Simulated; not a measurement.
# Se6B2Tl2, PBEsol: a self-consistent calculation at fixed positions

Program: an electronic-structure code (development build), plane waves with its own PAW datasets. The cell is disordered. It was generated, and needn't be a real material.

## Input

Lengths are in Å, energies in eV and positions fractional. Keys for the starting density, mixing and convergence are left out.

```yaml
crystal:
  lattice:
    - [6.429077, -0.798254, 0.193376]
    - [1.659723, 6.369943, -0.149878]
    - [-0.676383, 0.636089, 6.054992]
  atoms:
    - { symbol: Se, position: [0.084626, 0.870761, 0.239968] }
    - { symbol: Se, position: [0.626532, 0.481227, 0.477264] }
    - { symbol: B, position: [0.160769, 0.266318, 0.280924] }
    - { symbol: B, position: [0.887514, 0.198233, 0.994853] }
    - { symbol: Se, position: [0.160956, 0.543046, 0.595513] }
    - { symbol: Se, position: [0.918208, 0.945746, 0.669642] }
    - { symbol: Se, position: [0.372692, 0.917832, 0.782226] }
    - { symbol: Se, position: [0.43451, 0.320675, 0.961741] }
    - { symbol: Tl, position: [0.543368, 0.959404, 0.317311] }
    - { symbol: Tl, position: [0.76788, 0.624724, 0.994602] }
kpoints:
  mp_grid: { grid: [3, 3, 3], shift: [0.0, 0.5, 0.0] }
magnetization:
  spin_polarized: false
scf:
  occupations: { method: cold, width: 0.0112 }
  lower_state_search: "off"
hamiltonian:
  pseudopotentials: { kind: paw }
  xc: pbesol
basis:
  ecutwfc: 420
```

## Result

- Free energy: -55432.4757 eV per cell, -5543.2476 eV per atom (its zero depends on the PAW datasets)
- Energy extrapolated to zero smearing: -55432.4756 eV per cell
- Valence electrons: 128
- k-points at the start of the run: 14
- Spin: not polarised

Electrons near each atom are the smooth valence density's integral over a sphere (radii in Å: Se 1.40, B 1.15, Tl 1.40). The spheres may overlap, only waves up to 11 Å⁻¹ are summed, and the values aren't ionic charges.

| Atom | Electrons |
|---|---|
| Se 1 | 14.69 |
| Se 2 | 14.62 |
| B 3 | 1.94 |
| B 4 | 1.96 |
| Se 5 | 14.56 |
| Se 6 | 14.63 |
| Se 7 | 14.63 |
| Se 8 | 14.60 |
| Tl 9 | 11.20 |
| Tl 10 | 11.18 |

Long-wave Fourier components of the smooth valence density, as its integral over the cell times exp(-iG·r), in electrons:

| h k l | d, Å | Re | Im |
|---|---|---|---|
| 0 1 0 | 6.515 | 5.05 | 17.5 |
| 1 0 0 | 6.394 | -7.05 | -4.80 |
| 0 0 1 | 6.087 | -6.99 | 9.93 |
| 1 1 0 | 4.908 | 7.98 | 10.7 |
| 1 0 -1 | 4.648 | -15.1 | -0.27 |
| 0 1 1 | 4.595 | 5.07 | -10.9 |
| 0 1 -1 | 4.314 | 4.93 | -6.87 |
| 1 -1 0 | 4.282 | 9.91 | -23.7 |
| 1 0 1 | 4.203 | -2.72 | -1.54 |
| 1 1 -1 | 3.877 | -7.46 | -0.91 |
| 1 1 1 | 3.767 | -15.5 | -4.86 |
| 1 -1 -1 | 3.696 | 17.6 | -12.2 |
| 1 -1 1 | 3.336 | -1.54 | -15.6 |
| 0 2 0 | 3.258 | 31.8 | 29.6 |

This state isn't known to be the ground state.
